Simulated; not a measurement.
# Cr2O2Br2, r2SCAN50: a self-consistent calculation at fixed positions

Program: an electronic-structure code (development build), plane waves with its own PAW datasets. The cell is strained, with displaced atoms. It was generated, and needn't be a real material.

## Input

Lengths are in Å, energies in eV and positions fractional. Keys for the starting density, mixing and convergence are left out.

```yaml
crystal:
  lattice:
    - [3.831674, -0.033226, -0.069147]
    - [-0.027798, 3.279183, 2.4e-05]
    - [-0.149643, 6.2e-05, 8.475712]
  atoms:
    - { symbol: Cr, position: [0.236956, 0.26231, 0.100743], spin: 3.0 }
    - { symbol: Cr, position: [0.759342, 0.737013, 0.904617], spin: -3.0 }
    - { symbol: O, position: [0.246358, 0.723516, 0.951546], spin: 0.0 }
    - { symbol: O, position: [0.748472, 0.275524, 0.054021], spin: 0.0 }
    - { symbol: Br, position: [0.278073, 0.768308, 0.324809], spin: 0.0 }
    - { symbol: Br, position: [0.766435, 0.239027, 0.670778], spin: 0.0 }
kpoints:
  mp_grid: { grid: [3, 3, 1], shift: [0, 0, 0] }
magnetization:
  spin_polarized: true
scf:
  occupations: { method: gaussian, width: 0.0561 }
hamiltonian:
  pseudopotentials: { kind: paw }
  xc: r2scan50
basis:
  ecutwfc: 500
```

## Result

The hybrid ran on the mesh above. Its free energy and density were then corrected to a 5×6×2 mesh, by adding the change that an r2SCAN run showed between the two meshes.

- Free energy: -13485.3008 eV per cell, -2247.5501 eV per atom (its zero depends on the PAW datasets)
- Valence electrons: 54
- k-points at the start of the run: 5
- Spin: collinear
- Total spin moment of the cell: about 0.0 μB

Electrons near each atom are the smooth valence density's integral over a sphere (radii in Å: Cr 1.40, O 0.95, Br 1.40). The spheres may overlap, only waves up to 11 Å⁻¹ are summed, and the values aren't ionic charges. The spin moments are the program's own, from other spheres that don't overlap.

| Atom | Electrons | Spin moment, μB |
|---|---|---|
| Cr 1 | 13.61 | 2.47 |
| Cr 2 | 13.54 | -2.47 |
| O 3 | 5.87 | -0.03 |
| O 4 | 5.87 | 0.03 |
| Br 5 | 6.18 | -0.04 |
| Br 6 | 6.15 | 0.04 |

Long-wave Fourier components of the smooth valence density, as its integral over the cell times exp(-iG·r), in electrons:

| h k l | d, Å | Re | Im |
|---|---|---|---|
| 0 0 1 | 8.472 | 26.4 | -0.62 |
| 0 0 2 | 4.236 | 10.4 | -0.71 |
| 1 0 0 | 3.829 | 1.27 | 0.05 |
| 1 0 -1 | 3.537 | 16.3 | -0.77 |
| 1 0 1 | 3.444 | -13.3 | 0.82 |
| 0 1 0 | 3.279 | -2.51 | -0.02 |
| 0 1 -1 | 3.058 | 5.37 | 0.41 |
| 0 1 1 | 3.057 | -11.2 | 0.18 |
| 1 0 -2 | 2.893 | 7.95 | 1.18 |
| 0 0 3 | 2.824 | 5.21 | 0.20 |
| 1 0 2 | 2.792 | -6.83 | -0.17 |
| 0 1 -2 | 2.593 | 22.1 | 0.53 |
| 0 1 2 | 2.592 | -25.6 | 0.68 |
| 1 -1 0 | 2.512 | 4.41 | 0.47 |

This state isn't known to be the ground state. A hybrid can settle in a wrong state on a partly filled d or f shell, so these values are doubtful.
